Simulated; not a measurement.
# KF3Co, a composed functional: a self-consistent calculation at fixed positions

Program: an electronic-structure code (development build), plane waves with its own PAW datasets. The cell is strained, with displaced atoms. It was generated, and needn't be a real material.

## Input

Lengths are in Å, energies in eV and positions fractional. Keys for the starting density, mixing and convergence are left out.

```yaml
crystal:
  lattice:
    - [4.11319, 0.009606, 0.020951]
    - [0.009606, 4.054173, 0.029406]
    - [0.020951, 0.029406, 4.099656]
  atoms:
    - { symbol: K, position: [0.006702, 0.950648, 0.94357] }
    - { symbol: F, position: [0.037226, 0.526901, 0.451001] }
    - { symbol: F, position: [0.43681, 0.998384, 0.507857] }
    - { symbol: F, position: [0.476759, 0.464371, 0.004173] }
    - { symbol: Co, position: [0.489278, 0.407928, 0.481923], spin: 3.0 }
kpoints:
  mp_grid: { grid: [3, 3, 3], shift: [0, 0, 0] }
magnetization:
  spin_polarized: true
scf:
  occupations: { method: fermi_dirac }
hamiltonian:
  pseudopotentials: { kind: paw }
  xc: { preset: r2scan0, exx: 0.064 }
basis:
  ecutwfc: 500
```

## Result

The hybrid ran on the mesh above. Its free energy and density were then corrected to a 5×5×5 mesh, by adding the change that an r2SCAN run showed between the two meshes.

- Free energy: -9105.7511 eV per cell, -1821.1502 eV per atom (its zero depends on the PAW datasets)
- Valence electrons: 47
- k-points at the start of the run: 14
- Spin: collinear
- Total spin moment of the cell: about 3.0 μB

Electrons near each atom are the smooth valence density's integral over a sphere (radii in Å: K 1.40, F 0.96, Co 1.39). The spheres may overlap, only waves up to 11 Å⁻¹ are summed, and the values aren't ionic charges. The spin moments are the program's own, from other spheres that don't overlap.

| Atom | Electrons | Spin moment, μB |
|---|---|---|
| K 1 | 7.85 | 0.00 |
| F 2 | 6.76 | 0.07 |
| F 3 | 6.87 | 0.09 |
| F 4 | 6.76 | 0.06 |
| Co 5 | 17.14 | 2.36 |

Long-wave Fourier components of the smooth valence density, as its integral over the cell times exp(-iG·r), in electrons:

| h k l | d, Å | Re | Im |
|---|---|---|---|
| 1 0 0 | 4.113 | -13.5 | -6.01 |
| 0 0 1 | 4.099 | -13.9 | -1.14 |
| 0 1 0 | 4.054 | -11.7 | -5.99 |
| 1 0 1 | 2.918 | 11.0 | 4.52 |
| 0 1 1 | 2.903 | 7.87 | 10.8 |
| 1 1 0 | 2.894 | 9.52 | 10.6 |
| 1 0 -1 | 2.889 | 11.6 | 1.78 |
| 1 -1 0 | 2.881 | 10.2 | -9.79 |
| 0 1 -1 | 2.862 | 9.87 | 1.11 |
| 1 1 1 | 2.384 | 8.91 | -2.50 |
| 1 -1 -1 | 2.360 | 7.48 | 3.93 |
| 1 -1 1 | 2.353 | 7.50 | 6.47 |
| 1 1 -1 | 2.345 | 6.55 | -5.04 |
| 2 0 0 | 2.057 | 23.4 | 3.32 |

This state isn't known to be the ground state. A hybrid can settle in a wrong state on a partly filled d or f shell, so these values are doubtful.
